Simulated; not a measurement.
# Pt2Zn2, PBE: a self-consistent calculation at fixed positions

Program: an electronic-structure code (development build), plane waves with its own PAW datasets. The cell is a known structure type with other elements put in, then strained and with its atoms displaced. It was generated, and needn't be a real material.

## Input

Lengths are in Å, energies in eV and positions fractional. Keys for the starting density, mixing and convergence are left out.

```yaml
crystal:
  lattice:
    - [2.800179, -0.002906, -0.000671]
    - [-0.002906, 2.801531, -0.006883]
    - [-0.001676, -0.017184, 6.995094]
  atoms:
    - { symbol: Pt, position: [0.470201, 0.41178, 0.234687] }
    - { symbol: Pt, position: [0.518749, 0.545292, 0.764919] }
    - { symbol: Zn, position: [0.035075, 0.991933, 0.958095] }
    - { symbol: Zn, position: [0.012031, 0.012407, 0.477674] }
kpoints:
  mp_grid: { grid: [6, 6, 3], shift: [0.0, 0.0, 0.5] }
magnetization:
  spin_polarized: false
scf:
  occupations: { method: fermi_dirac, width: 0.0159 }
  lower_state_search: "off"
hamiltonian:
  pseudopotentials: { kind: paw }
  xc: pbe
basis:
  ecutwfc: 420
```

## Result

- Free energy: -31685.1876 eV per cell, -7921.2969 eV per atom (its zero depends on the PAW datasets)
- Energy extrapolated to zero smearing: -31685.1876 eV per cell
- Valence electrons: 60
- k-points at the start of the run: 56
- Spin: not polarised

Electrons near each atom are the smooth valence density's integral over a sphere (radii in Å: Pt 1.40, Zn 1.40). The spheres may overlap, only waves up to 11 Å⁻¹ are summed, and the values aren't ionic charges.

| Atom | Electrons |
|---|---|
| Pt 1 | 17.14 |
| Pt 2 | 17.35 |
| Zn 3 | 12.14 |
| Zn 4 | 11.56 |

Long-wave Fourier components of the smooth valence density, as its integral over the cell times exp(-iG·r), in electrons:

| h k l | d, Å | Re | Im |
|---|---|---|---|
| 0 0 1 | 6.995 | 2.82 | 1.33 |
| 0 0 2 | 3.498 | -7.58 | 7.11 |
| 0 1 0 | 2.801 | -2.19 | -2.72 |
| 1 0 0 | 2.800 | -4.06 | -3.10 |
| 0 1 -1 | 2.605 | 5.98 | 0.87 |
| 1 0 -1 | 2.600 | 0.38 | -1.89 |
| 1 0 1 | 2.599 | -4.57 | -0.34 |
| 0 1 1 | 2.596 | -9.49 | 0.66 |
| 0 0 3 | 2.332 | -6.08 | 2.17 |
| 0 1 -2 | 2.192 | 26.7 | -3.64 |
| 1 0 -2 | 2.186 | 26.1 | -6.54 |
| 1 0 2 | 2.185 | 27.0 | 3.95 |
| 0 1 2 | 2.181 | 24.3 | 6.72 |
| 1 -1 0 | 1.983 | 24.5 | -2.89 |

This state isn't known to be the ground state.
